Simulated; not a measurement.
# Sr2ZrTeO6, a composed functional: a self-consistent calculation at fixed positions

Program: an electronic-structure code (development build), plane waves with its own PAW datasets. The cell is a known structure type with other elements put in, then strained and with its atoms displaced. It was generated, and needn't be a real material.

## Input

Lengths are in Å, energies in eV and positions fractional. Keys for the starting density, mixing and convergence are left out.

```yaml
crystal:
  lattice:
    - [5.581948, -0.041497, -0.078693]
    - [-2.826911, 4.926856, 0.011597]
    - [-2.873182, 1.627522, 5.160822]
  atoms:
    - { symbol: Sr, position: [0.315838, 0.7144, 0.866521] }
    - { symbol: Sr, position: [0.756705, 0.251801, 0.261346] }
    - { symbol: Zr, position: [0.99119, 0.000541, 0.976377] }
    - { symbol: Te, position: [0.490565, 0.485035, 0.498771] }
    - { symbol: O, position: [0.129063, 0.288977, 0.24573] }
    - { symbol: O, position: [0.730078, 0.608287, 0.222784] }
    - { symbol: O, position: [0.397425, 0.890468, 0.215288] }
    - { symbol: O, position: [0.226101, 0.40074, 0.720109] }
    - { symbol: O, position: [0.633587, 0.105431, 0.746171] }
    - { symbol: O, position: [0.884337, 0.76316, 0.742571] }
kpoints:
  mp_grid: { grid: [4, 4, 4], shift: [0.0, 0.5, 0.0] }
magnetization:
  spin_polarized: false
scf:
  occupations: { method: fermi_dirac }
  lower_state_search: "off"
hamiltonian:
  pseudopotentials: { kind: paw }
  xc: { exchange: pbe, correlation: lyp }
basis:
  ecutwfc: 420
```

## Result

- Free energy: -21659.1383 eV per cell, -2165.9138 eV per atom (its zero depends on the PAW datasets)
- Energy extrapolated to zero smearing: -21659.1383 eV per cell
- Valence electrons: 84
- k-points at the start of the run: 32
- Spin: not polarised

Electrons near each atom are the smooth valence density's integral over a sphere (radii in Å: Sr 1.40, Zr 1.40, Te 1.40, O 0.95). The spheres may overlap, only waves up to 11 Å⁻¹ are summed, and the values aren't ionic charges.

| Atom | Electrons |
|---|---|
| Sr 1 | 8.61 |
| Sr 2 | 8.83 |
| Zr 3 | 10.14 |
| Te 4 | 14.01 |
| O 5 | 5.80 |
| O 6 | 5.77 |
| O 7 | 5.75 |
| O 8 | 5.72 |
| O 9 | 5.78 |
| O 10 | 5.70 |

Long-wave Fourier components of the smooth valence density, as its integral over the cell times exp(-iG·r), in electrons:

| h k l | d, Å | Re | Im |
|---|---|---|---|
| 0 0 1 | 5.129 | 1.38 | -0.56 |
| 0 1 0 | 4.689 | -6.34 | -0.74 |
| 1 -1 -1 | 4.678 | -4.22 | -1.07 |
| 1 0 0 | 4.561 | -6.20 | 0.84 |
| 1 0 -1 | 4.140 | 9.45 | -3.93 |
| 0 1 1 | 4.115 | 10.3 | 9.26 |
| 1 -1 0 | 4.088 | 9.89 | 7.06 |
| 1 -1 -2 | 3.049 | 20.5 | -0.10 |
| 0 1 -1 | 3.044 | 21.3 | 4.07 |
| 1 0 1 | 2.964 | 16.8 | -0.36 |
| 1 -2 -1 | 2.840 | 10.3 | -1.94 |
| 1 1 0 | 2.803 | 9.55 | 1.39 |
| 2 -1 -1 | 2.790 | 10.9 | -0.25 |
| 1 0 -2 | 2.630 | -5.74 | -5.30 |

This state isn't known to be the ground state.
